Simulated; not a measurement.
# Ti2O4H4, PBE: a self-consistent calculation at fixed positions

Program: an electronic-structure code (development build), plane waves with its own PAW datasets. The cell is a known structure type with other elements put in, at an estimated volume. It was generated, and needn't be a real material.

## Input

Lengths are in Å, energies in eV and positions fractional. Keys for the starting density, mixing and convergence are left out.

```yaml
crystal:
  lattice:
    - [3.194782, 0.0, 4.706143]
    - [-1.597391, 2.766764, 0.0]
    - [3.194782, 0.0, -4.706143]
  atoms:
    - { symbol: Ti, position: [0.0, 0.0, 0.0] }
    - { symbol: Ti, position: [0.5, 0.0, 0.5] }
    - { symbol: O, position: [0.2743, 0.6667, 0.059] }
    - { symbol: O, position: [0.7743, 0.6667, 0.559] }
    - { symbol: O, position: [0.2257, 0.3333, 0.441] }
    - { symbol: O, position: [0.7257, 0.3333, 0.941] }
    - { symbol: H, position: [0.3935, 0.6667, 0.9398] }
    - { symbol: H, position: [0.8935, 0.6667, 0.4398] }
    - { symbol: H, position: [0.1065, 0.3333, 0.5602] }
    - { symbol: H, position: [0.6065, 0.3333, 0.0602] }
kpoints:
  mp_grid: { grid: [4, 6, 4], shift: [0.0, 0.0, 0.0] }
magnetization:
  spin_polarized: true
  magnetic_field: 3.37
scf:
  occupations: { method: fermi_dirac }
hamiltonian:
  pseudopotentials: { kind: paw }
  xc: pbe
total_charge: 2
basis:
  ecutwfc: 420
```

## Result

- Free energy: -7354.8724 eV per cell, -735.4872 eV per atom (its zero depends on the PAW datasets)
- Energy extrapolated to zero smearing: -7354.8085 eV per cell
- Valence electrons: 50
- k-points at the start of the run: 52
- Spin: collinear
- Total spin moment of the cell: about 2.0 μB

Electrons near each atom are the smooth valence density's integral over a sphere (radii in Å: Ti 1.40, O 0.95, H 0.66). The spheres may overlap, only waves up to 11 Å⁻¹ are summed, and the values aren't ionic charges. The spin moments are the program's own, from other spheres that don't overlap.

| Atom | Electrons | Spin moment, μB |
|---|---|---|
| Ti 1 | 10.93 | 0.69 |
| Ti 2 | 10.93 | 0.69 |
| O 3 | 5.71 | -0.01 |
| O 4 | 5.71 | -0.01 |
| O 5 | 5.71 | -0.01 |
| O 6 | 5.71 | -0.01 |
| H 7 | 0.70 | 0.01 |
| H 8 | 0.70 | 0.01 |
| H 9 | 0.70 | 0.01 |
| H 10 | 0.70 | 0.01 |

Long-wave Fourier components of the smooth valence density, as its integral over the cell times exp(-iG·r), in electrons:

| h k l | d, Å | Re | Im |
|---|---|---|---|
| 1 0 -1 | 4.706 | 20.6 | 0.00 |
| 0 1 0 | 2.767 | 4.22 | 0.00 |
| 1 0 1 | 2.767 | 4.22 | 0.00 |
| 1 -1 1 | 2.767 | 4.21 | 0.00 |
| 1 1 -1 | 2.385 | 23.8 | 0.00 |
| 1 -1 -1 | 2.385 | -2.08 | 0.00 |
| 0 0 2 | 2.385 | 23.8 | 0.00 |
| 0 1 -2 | 2.385 | -2.08 | 0.00 |
| 2 0 0 | 2.385 | -2.08 | 0.00 |
| 2 -1 0 | 2.385 | 23.8 | 0.00 |
| 2 0 -2 | 2.353 | -0.67 | 0.00 |
| 2 1 -2 | 1.792 | 15.7 | 0.00 |
| 2 -1 -2 | 1.792 | 9.22 | 0.00 |
| 3 0 -1 | 1.792 | 9.22 | 0.00 |

This state isn't known to be the ground state.
